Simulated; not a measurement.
# Au2Rh2N4, PBEsol with spin-orbit coupling: a self-consistent calculation at fixed positions

Program: an electronic-structure code (development build), plane waves with its own PAW datasets. The cell is a known structure type with other elements put in, at an estimated volume. It was generated, and needn't be a real material.

## Input

Lengths are in Å, energies in eV and positions fractional. Keys for the starting density, mixing and convergence are left out.

```yaml
crystal:
  lattice:
    - [1.63897, 2.838776, 0.0]
    - [-1.63897, 2.838776, 0.0]
    - [0.0, 0.0, 11.33231]
  atoms:
    - { symbol: Au, position: [0.3333, 0.3334, 0.25] }
    - { symbol: Au, position: [0.6666, 0.6667, 0.75] }
    - { symbol: Rh, position: [0.0, 0.0, 0.0], spin: 1, spin_axis: [0.0, 0.0, 1.0] }
    - { symbol: Rh, position: [0.0, 0.0, 0.5], spin: 1, spin_axis: [0.0, 0.0, 1.0] }
    - { symbol: "N", position: [0.3333, 0.3334, 0.0816] }
    - { symbol: "N", position: [0.6666, 0.6667, 0.5816] }
    - { symbol: "N", position: [0.3333, 0.3334, 0.4184] }
    - { symbol: "N", position: [0.6667, 0.6667, 0.9184] }
kpoints:
  mp_grid: { grid: [6, 6, 2], shift: [0.0, 0.0, 0.5] }
magnetization:
  noncollinear: true
  spin_orbit: true
scf:
  occupations: { method: fermi_dirac }
hamiltonian:
  pseudopotentials: { kind: paw_fr }
  xc: pbesol
basis:
  ecutwfc: 420
```

## Result

- Free energy: -40276.3798 eV per cell, -5034.5475 eV per atom (its zero depends on the PAW datasets)
- Energy extrapolated to zero smearing: -40276.2328 eV per cell
- Valence electrons: 92
- k-points at the start of the run: 72
- Spin: spinor wavefunctions, with every site's spin moment under 0.01 μB

Electrons near each atom are the smooth valence density's integral over a sphere (radii in Å: Au 1.40, Rh 1.40, N 1.02). The spheres may overlap, only waves up to 11 Å⁻¹ are summed, and the values aren't ionic charges.

| Atom | Electrons |
|---|---|
| Au 1 | 18.20 |
| Au 2 | 18.20 |
| Rh 3 | 16.50 |
| Rh 4 | 16.50 |
| N 5 | 4.89 |
| N 6 | 4.89 |
| N 7 | 4.89 |
| N 8 | 4.89 |

Long-wave Fourier components of the smooth valence density, as its integral over the cell times exp(-iG·r), in electrons:

| h k l | d, Å | Re | Im |
|---|---|---|---|
| 0 0 2 | 5.666 | 5.86 | 0.00 |
| 0 1 0 | 2.839 | 2.87 | 0.01 |
| 1 0 0 | 2.839 | 2.88 | 0.00 |
| 1 1 0 | 2.839 | 2.88 | 0.00 |
| 0 0 4 | 2.833 | 36.4 | 0.00 |
| 0 1 1 | 2.754 | -23.7 | 0.01 |
| 0 1 -1 | 2.754 | 23.7 | -0.01 |
| 1 0 1 | 2.754 | -23.7 | -0.01 |
| 1 0 -1 | 2.754 | 23.7 | 0.01 |
| 1 1 1 | 2.754 | 23.7 | 0.00 |
| 1 1 -1 | 2.754 | -23.7 | 0.00 |
| 0 1 2 | 2.538 | 24.9 | 0.00 |
| 0 1 -2 | 2.538 | 24.9 | 0.00 |
| 1 0 2 | 2.538 | 24.9 | 0.00 |

This state isn't known to be the ground state.
